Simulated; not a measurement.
# LaGe2Au2, a composed functional: a self-consistent calculation at fixed positions

Program: an electronic-structure code (development build), plane waves with its own PAW datasets. The cell is a known structure type with other elements put in, then strained and with its atoms displaced. It was generated, and needn't be a real material.

## Input

Lengths are in Å, energies in eV and positions fractional. Keys for the starting density, mixing and convergence are left out.

```yaml
crystal:
  lattice:
    - [-0.003724, 4.277195, -0.009354]
    - [4.290826, -0.003724, -0.010705]
    - [2.156115, 2.147714, -5.049094]
  atoms:
    - { symbol: La, position: [0.986308, 0.987305, 0.007358] }
    - { symbol: Ge, position: [0.443201, 0.406259, 0.181504] }
    - { symbol: Ge, position: [0.595412, 0.596785, 0.773675] }
    - { symbol: Au, position: [0.741432, 0.205588, 0.511417] }
    - { symbol: Au, position: [0.247928, 0.82596, 0.500848] }
kpoints:
  mp_grid: { grid: [3, 3, 2], shift: [0, 0, 0] }
magnetization:
  spin_polarized: false
scf:
  occupations: { method: fermi_dirac }
hamiltonian:
  pseudopotentials: { kind: paw }
  xc:
    exchange: pbe
    correlation: pbe
    exx: [{ coeff: 0.301, omega: 0.711 }, { coeff: 0.099 }]
basis:
  ecutwfc: 420
```

## Result

The hybrid ran on the mesh above. Its free energy and density were then corrected to a 5×5×4 mesh, by adding the change that a PBE run showed between the two meshes.

- Free energy: -41151.0785 eV per cell, -8230.2157 eV per atom (its zero depends on the PAW datasets)
- Valence electrons: 77
- k-points at the start of the run: 10
- Spin: not polarised

Electrons near each atom are the smooth valence density's integral over a sphere (radii in Å: La 1.40, Ge 1.40, Au 1.40). The spheres may overlap, only waves up to 11 Å⁻¹ are summed, and the values aren't ionic charges.

| Atom | Electrons |
|---|---|
| La 1 | 8.25 |
| Ge 2 | 13.60 |
| Ge 3 | 13.68 |
| Au 4 | 18.17 |
| Au 5 | 18.16 |

Long-wave Fourier components of the smooth valence density, as its integral over the cell times exp(-iG·r), in electrons:

| h k l | d, Å | Re | Im |
|---|---|---|---|
| 0 0 1 | 5.039 | -17.4 | 1.83 |
| 0 1 1 | 3.955 | -20.7 | -0.70 |
| 1 0 1 | 3.943 | -9.92 | -0.04 |
| 0 1 0 | 3.941 | -2.05 | -0.41 |
| 1 0 0 | 3.931 | -14.3 | 2.85 |
| 1 -1 0 | 3.032 | 1.21 | -5.07 |
| 1 1 1 | 3.027 | 1.02 | 2.97 |
| 0 1 2 | 2.651 | 15.9 | 0.66 |
| 1 0 2 | 2.647 | 12.7 | 1.34 |
| 0 1 -1 | 2.639 | 0.09 | 0.07 |
| 1 0 -1 | 2.636 | 7.32 | -0.36 |
| 1 1 2 | 2.602 | 23.5 | -2.30 |
| 1 -1 -1 | 2.598 | 28.8 | 1.66 |
| 1 -1 1 | 2.597 | 24.7 | 1.72 |

This state isn't known to be the ground state.
